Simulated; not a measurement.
# Mn2K2Cs3RbF12, r2SCAN: a self-consistent calculation at fixed positions

Program: an electronic-structure code (development build), plane waves with its own PAW datasets. The cell is a crystal's, with a point defect. It was generated, and needn't be a real material.

## Input

Lengths are in Å, energies in eV and positions fractional. Keys for the starting density, mixing and convergence are left out.

```yaml
crystal:
  lattice:
    - [-4.501879, -0.032115, 4.530749]
    - [4.40974, -0.157414, 4.43861]
    - [-0.125299, 9.027634, -0.189529]
  atoms:
    - { symbol: Mn, position: [0.992735, 0.914359, 0.036546] }
    - { symbol: Mn, position: [0.526765, 0.463603, 0.46956] }
    - { symbol: K, position: [0.941321, 0.015315, 0.486019] }
    - { symbol: K, position: [0.501704, 0.520357, 0.996557] }
    - { symbol: Cs, position: [0.957395, 0.511497, 0.268016] }
    - { symbol: Rb, position: [0.50552, 0.027392, 0.752735] }
    - { symbol: Cs, position: [0.990816, 0.509049, 0.737031] }
    - { symbol: Cs, position: [0.498519, 0.986502, 0.255875] }
    - { symbol: F, position: [0.208558, 0.196685, 0.012707] }
    - { symbol: F, position: [0.727464, 0.71727, 0.518707] }
    - { symbol: F, position: [0.291936, 0.244878, 0.502529] }
    - { symbol: F, position: [0.770985, 0.7864, 0.011867] }
    - { symbol: F, position: [0.257349, 0.74303, 0.486311] }
    - { symbol: F, position: [0.78177, 0.219146, 0.974534] }
    - { symbol: F, position: [0.219577, 0.791562, 0.99122] }
    - { symbol: F, position: [0.715734, 0.24748, 0.502363] }
    - { symbol: F, position: [0.046339, 0.960129, 0.217337] }
    - { symbol: F, position: [0.510605, 0.509812, 0.73144] }
    - { symbol: F, position: [0.02947, 0.963736, 0.797601] }
    - { symbol: F, position: [0.480155, 0.426433, 0.294394] }
kpoints:
  mp_grid: { grid: [3, 3, 2], shift: [0.5, 0.5, 0.5] }
magnetization:
  spin_polarized: false
scf:
  occupations: { method: fermi_dirac, width: 0.1033 }
  lower_state_search: "off"
hamiltonian:
  pseudopotentials: { kind: paw }
  xc: r2scan
basis:
  ecutwfc: 500
```

## Result

- Free energy: -40958.6359 eV per cell, -2047.9318 eV per atom (its zero depends on the PAW datasets)
- Energy extrapolated to zero smearing: -40958.3882 eV per cell
- Valence electrons: 168
- k-points at the start of the run: 9
- Spin: not polarised

Electrons near each atom are the smooth valence density's integral over a sphere (radii in Å: Mn 1.40, K 1.40, Cs 1.40, Rb 1.40, F 0.96). The spheres may overlap, only waves up to 11 Å⁻¹ are summed, and the values aren't ionic charges.

| Atom | Electrons |
|---|---|
| Mn 1 | 16.76 |
| Mn 2 | 15.59 |
| K 3 | 8.09 |
| K 4 | 7.92 |
| Cs 5 | 6.70 |
| Rb 6 | 7.44 |
| Cs 7 | 6.70 |
| Cs 8 | 6.71 |
| F 9 | 6.67 |
| F 10 | 6.71 |
| F 11 | 6.69 |
| F 12 | 6.86 |
| F 13 | 6.67 |
| F 14 | 6.67 |
| F 15 | 6.82 |
| F 16 | 6.81 |
| F 17 | 6.84 |
| F 18 | 6.69 |
| F 19 | 6.68 |
| F 20 | 6.88 |

Long-wave Fourier components of the smooth valence density, as its integral over the cell times exp(-iG·r), in electrons:

| h k l | d, Å | Re | Im |
|---|---|---|---|
| 0 0 1 | 9.019 | -1.14 | -4.82 |
| 1 0 0 | 6.387 | -0.60 | 4.45 |
| 0 1 0 | 6.251 | 4.71 | 4.60 |
| 0 1 -1 | 5.261 | 23.1 | 13.6 |
| 1 0 -1 | 5.237 | 27.5 | -2.64 |
| 1 0 1 | 5.188 | 23.0 | -6.47 |
| 0 1 1 | 5.022 | 23.3 | 10.5 |
| 0 0 2 | 4.509 | 41.5 | 4.52 |
| 1 1 0 | 4.481 | 40.1 | 9.58 |
| 1 -1 0 | 4.454 | 37.7 | -20.6 |
| 1 1 -1 | 4.083 | -1.76 | 3.42 |
| 1 -1 1 | 4.040 | -1.84 | -6.80 |
| 1 -1 -1 | 3.949 | 7.15 | 4.98 |
| 1 1 1 | 3.947 | 4.11 | -3.81 |

This state isn't known to be the ground state.
